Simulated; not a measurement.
# Ti2B2Cl2, a composed functional: a self-consistent calculation at fixed positions

Program: an electronic-structure code (development build), plane waves with its own PAW datasets. The cell is a known structure type with other elements put in, at an estimated volume. It was generated, and needn't be a real material.

## Input

Lengths are in Å, energies in eV and positions fractional. Keys for the starting density, mixing and convergence are left out.

```yaml
crystal:
  lattice:
    - [3.598113, 0.0, 0.0]
    - [0.0, 3.313076, 0.0]
    - [0.0, 0.0, 8.103593]
  atoms:
    - { symbol: Ti, position: [0.25, 0.75, 0.1108], spin: 1.0 }
    - { symbol: Ti, position: [0.75, 0.25, 0.8892], spin: 1.0 }
    - { symbol: B, position: [0.25, 0.25, 0.945], spin: 0.0 }
    - { symbol: B, position: [0.75, 0.75, 0.055], spin: 0.0 }
    - { symbol: Cl, position: [0.25, 0.25, 0.328], spin: 0.0 }
    - { symbol: Cl, position: [0.75, 0.75, 0.672], spin: 0.0 }
kpoints:
  mp_grid: { grid: [3, 3, 1], shift: [0, 0, 0] }
magnetization:
  spin_polarized: true
scf:
  occupations: { method: fermi_dirac }
hamiltonian:
  pseudopotentials: { kind: paw }
  xc: { exchange: pbesol, correlation: pbesol, exx: { coeff: 0.188 } }
basis:
  ecutwfc: 420
```

## Result

The hybrid ran on the mesh above. Its free energy and density were then corrected to a 5×5×3 mesh, by adding the change that a PBEsol run showed between the two meshes.

- Free energy: -7396.3991 eV per cell, -1232.7332 eV per atom (its zero depends on the PAW datasets)
- Valence electrons: 44
- k-points at the start of the run: 4
- Spin: collinear, with every site's spin moment under 0.01 μB

Electrons near each atom are the smooth valence density's integral over a sphere (radii in Å: Ti 1.40, B 1.15, Cl 1.28). The spheres may overlap, only waves up to 11 Å⁻¹ are summed, and the values aren't ionic charges.

| Atom | Electrons |
|---|---|
| Ti 1 | 11.90 |
| Ti 2 | 11.90 |
| B 3 | 3.34 |
| B 4 | 3.34 |
| Cl 5 | 6.24 |
| Cl 6 | 6.24 |

Long-wave Fourier components of the smooth valence density, as its integral over the cell times exp(-iG·r), in electrons:

| h k l | d, Å | Re | Im |
|---|---|---|---|
| 0 0 1 | 8.104 | 16.0 | 0.00 |
| 0 0 2 | 4.052 | 1.13 | 0.00 |
| 1 0 1 | 3.288 | -15.7 | 0.00 |
| 1 0 -1 | 3.288 | 15.7 | 0.00 |
| 0 1 1 | 3.067 | 3.97 | 0.00 |
| 0 1 -1 | 3.067 | -3.97 | 0.00 |
| 0 0 3 | 2.701 | 0.78 | 0.00 |
| 1 0 2 | 2.690 | -6.78 | 0.00 |
| 1 0 -2 | 2.690 | 6.78 | 0.00 |
| 0 1 2 | 2.565 | 18.3 | 0.00 |
| 0 1 -2 | 2.565 | -18.3 | 0.00 |
| 1 1 0 | 2.437 | 5.40 | 0.00 |
| 1 -1 0 | 2.437 | -5.40 | 0.00 |
| 1 1 1 | 2.334 | 9.28 | 0.00 |

This state isn't known to be the ground state.
